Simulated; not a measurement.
# Sn4Fe2, PBE: a self-consistent calculation at fixed positions

Program: an electronic-structure code (development build), plane waves with its own PAW datasets. The cell is strained, with displaced atoms. It was generated, and needn't be a real material.

## Input

Lengths are in Å, energies in eV and positions fractional. Keys for the starting density, mixing and convergence are left out.

```yaml
crystal:
  lattice:
    - [-0.026762, -0.004377, 5.211637]
    - [3.177181, -3.241724, 2.592081]
    - [3.207116, 3.244898, -2.624928]
  atoms:
    - { symbol: Sn, position: [0.686216, 0.49012, 0.842158] }
    - { symbol: Sn, position: [0.221486, 0.171138, 0.515533] }
    - { symbol: Sn, position: [0.306072, 0.537273, 0.165215] }
    - { symbol: Sn, position: [0.80273, 0.866593, 0.483066] }
    - { symbol: Fe, position: [0.250149, 0.980292, 0.932977], spin: 4, spin_axis: [0.6093, 0.61648, -0.4987] }
    - { symbol: Fe, position: [0.830085, 0.98421, 0.021142], spin: -4, spin_axis: [0.6093, 0.61648, -0.4987] }
kpoints:
  mp_grid: { grid: [5, 4, 4], shift: [0.5, 0.0, 0.5] }
magnetization:
  noncollinear: true
  spin_orbit: false
scf:
  occupations: { method: fermi_dirac }
hamiltonian:
  pseudopotentials: { kind: paw }
  xc: pbe
basis:
  ecutwfc: 420
```

## Result

- Free energy: -33056.2443 eV per cell, -5509.3740 eV per atom (its zero depends on the PAW datasets)
- Energy extrapolated to zero smearing: -33056.1732 eV per cell
- Valence electrons: 88
- k-points at the start of the run: 40
- Spin: spinor wavefunctions
- Total spin moment of the cell: about (-1.5, -1.5, 1.2) μB

Electrons near each atom are the smooth valence density's integral over a sphere (radii in Å: Sn 1.40, Fe 1.40). The spheres may overlap, only waves up to 11 Å⁻¹ are summed, and the values aren't ionic charges. The spin moments are the program's own, under a smooth weight round each atom that overlaps its neighbours', so an atom can show some of a neighbour's spin and they needn't add up to the total.

| Atom | Electrons | Spin moment (x, y, z), μB |
|---|---|---|
| Sn 1 | 12.40 | 0.02, 0.02, -0.01 |
| Sn 2 | 12.43 | 0.01, 0.01, -0.01 |
| Sn 3 | 12.44 | 0.01, 0.01, -0.01 |
| Sn 4 | 12.44 | 0.01, 0.01, -0.01 |
| Fe 5 | 15.93 | -0.79, -0.80, 0.65 |
| Fe 6 | 16.00 | -0.79, -0.80, 0.65 |

Long-wave Fourier components of the smooth valence density, as the integral over the cell of the density times exp(-iG·r), in electrons:

| h k l | d, Å | Re | Im |
|---|---|---|---|
| 0 0 1 | 4.551 | 16.0 | 3.44 |
| 0 1 0 | 4.546 | 18.4 | 3.44 |
| 1 1 -1 | 4.065 | 1.32 | -1.78 |
| 1 0 0 | 4.058 | 4.08 | -2.23 |
| 1 0 -1 | 4.058 | 4.34 | 1.41 |
| 1 1 0 | 4.017 | 4.17 | 0.92 |
| 0 1 -1 | 3.241 | 0.65 | 1.37 |
| 0 1 1 | 3.192 | 6.95 | 7.51 |
| 2 1 -1 | 2.606 | 9.56 | 6.65 |
| 1 1 -2 | 2.535 | -25.7 | 4.02 |
| 1 -1 0 | 2.530 | 20.6 | -0.88 |
| 1 2 -1 | 2.523 | 17.7 | -4.88 |
| 1 0 1 | 2.522 | -5.32 | -0.97 |
| 1 0 -2 | 2.521 | 14.6 | 3.62 |

This state isn't known to be the ground state.
